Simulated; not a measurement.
# CsNi2Sb2, r2SCAN: a self-consistent calculation at fixed positions

Program: an electronic-structure code (development build), plane waves with its own PAW datasets. The cell is a known structure type with other elements put in, then strained and with its atoms displaced. It was generated, and needn't be a real material.

## Input

Lengths are in Å, energies in eV and positions fractional. Keys for the starting density, mixing and convergence are left out.

```yaml
crystal:
  lattice:
    - [0.116134, 3.944379, -0.068986]
    - [3.939679, 0.116134, -0.105461]
    - [2.219977, 2.155897, -7.494518]
  atoms:
    - { symbol: Cs, position: [0.007665, 0.004231, 0.027392] }
    - { symbol: Ni, position: [0.752084, 0.240244, 0.502861] }
    - { symbol: Ni, position: [0.274522, 0.709261, 0.493768] }
    - { symbol: Sb, position: [0.343187, 0.373274, 0.277829] }
    - { symbol: Sb, position: [0.607023, 0.628748, 0.756834] }
kpoints:
  mp_grid: { grid: [5, 5, 3], shift: [0.0, 0.0, 0.5] }
magnetization:
  spin_polarized: false
scf:
  occupations: { method: fermi_dirac }
  lower_state_search: "off"
hamiltonian:
  pseudopotentials: { kind: paw }
  xc: r2scan
basis:
  ecutwfc: 500
```

## Result

- Free energy: -30374.1941 eV per cell, -6074.8388 eV per atom (its zero depends on the PAW datasets)
- Energy extrapolated to zero smearing: -30374.1278 eV per cell
- Valence electrons: 75
- k-points at the start of the run: 38
- Spin: not polarised

Electrons near each atom are the smooth valence density's integral over a sphere (radii in Å: Cs 1.40, Ni 1.38, Sb 1.40). The spheres may overlap, only waves up to 11 Å⁻¹ are summed, and the values aren't ionic charges.

| Atom | Electrons |
|---|---|
| Cs 1 | 6.78 |
| Ni 2 | 17.53 |
| Ni 3 | 17.52 |
| Sb 4 | 13.31 |
| Sb 5 | 13.10 |

Long-wave Fourier components of the smooth valence density, as its integral over the cell times exp(-iG·r), in electrons:

| h k l | d, Å | Re | Im |
|---|---|---|---|
| 0 0 1 | 7.397 | -28.8 | -1.42 |
| 0 1 1 | 3.848 | -6.09 | 1.40 |
| 1 0 1 | 3.836 | -9.07 | -1.74 |
| 1 0 0 | 3.775 | -11.8 | -2.25 |
| 0 1 0 | 3.752 | -13.1 | -0.50 |
| 0 0 2 | 3.698 | 13.5 | 3.68 |
| 0 1 2 | 3.153 | 12.8 | -5.16 |
| 1 0 2 | 3.126 | 16.6 | -2.03 |
| 1 0 -1 | 3.030 | 19.0 | 3.75 |
| 0 1 -1 | 3.000 | 18.1 | 2.04 |
| 1 1 1 | 2.866 | -6.75 | -2.22 |
| 1 1 2 | 2.728 | 26.8 | 1.60 |
| 1 -1 0 | 2.705 | -6.31 | 8.70 |
| 1 1 0 | 2.619 | 26.5 | 1.61 |

This state isn't known to be the ground state.
